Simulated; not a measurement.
# GeMg2, r2SCAN: a self-consistent calculation at fixed positions

Program: an electronic-structure code (development build), plane waves with its own PAW datasets. The cell is a known structure type with other elements put in, then strained and with its atoms displaced. It was generated, and needn't be a real material.

## Input

Lengths are in Å, energies in eV and positions fractional. Keys for the starting density, mixing and convergence are left out.

```yaml
crystal:
  lattice:
    - [0.001381, 3.215059, 3.221217]
    - [3.198917, -0.009115, 3.231714]
    - [3.201968, 3.228607, -0.012166]
  atoms:
    - { symbol: Ge, position: [0.022808, 0.040096, 0.049565] }
    - { symbol: Mg, position: [0.129204, 0.334977, 0.316731] }
    - { symbol: Mg, position: [0.621931, 0.834323, 0.732578] }
kpoints:
  mp_grid: { grid: [5, 5, 5], shift: [0.5, 0.5, 0.5] }
magnetization:
  spin_polarized: false
scf:
  occupations: { method: methfessel_paxton, width: 0.0819 }
  lower_state_search: "off"
hamiltonian:
  pseudopotentials: { kind: paw }
  xc: r2scan
basis:
  ecutwfc: 500
```

## Result

- Free energy: -8155.6991 eV per cell, -2718.5664 eV per atom (its zero depends on the PAW datasets)
- Energy extrapolated to zero smearing: -8155.6991 eV per cell
- Valence electrons: 34
- k-points at the start of the run: 63
- Spin: not polarised

Electrons near each atom are the smooth valence density's integral over a sphere (radii in Å: Ge 1.40, Mg 1.40). The spheres may overlap, only waves up to 11 Å⁻¹ are summed, and the values aren't ionic charges.

| Atom | Electrons |
|---|---|
| Ge 1 | 13.17 |
| Mg 2 | 8.95 |
| Mg 3 | 9.05 |

Long-wave Fourier components of the smooth valence density, as the integral over the cell of the density times exp(-iG·r), in electrons:

| h k l | d, Å | Re | Im |
|---|---|---|---|
| 0 0 1 | 3.728 | 6.49 | -2.77 |
| 0 1 0 | 3.724 | 10.6 | -2.72 |
| 1 1 1 | 3.710 | 12.7 | -6.71 |
| 1 0 0 | 3.708 | 10.6 | -1.88 |
| 1 1 0 | 3.232 | -4.71 | -7.57 |
| 1 0 1 | 3.226 | -2.17 | -12.7 |
| 0 1 1 | 3.200 | -2.24 | 3.47 |
| 0 1 -1 | 2.292 | 19.1 | -3.94 |
| 2 1 1 | 2.276 | 12.8 | 3.11 |
| 1 0 -1 | 2.275 | 14.9 | 11.0 |
| 1 2 1 | 2.273 | 15.3 | -11.5 |
| 1 1 2 | 2.273 | 14.7 | -7.37 |
| 1 -1 0 | 2.270 | 11.0 | 12.8 |
| 1 1 -1 | 1.951 | 9.47 | 0.38 |

This state isn't known to be the ground state.
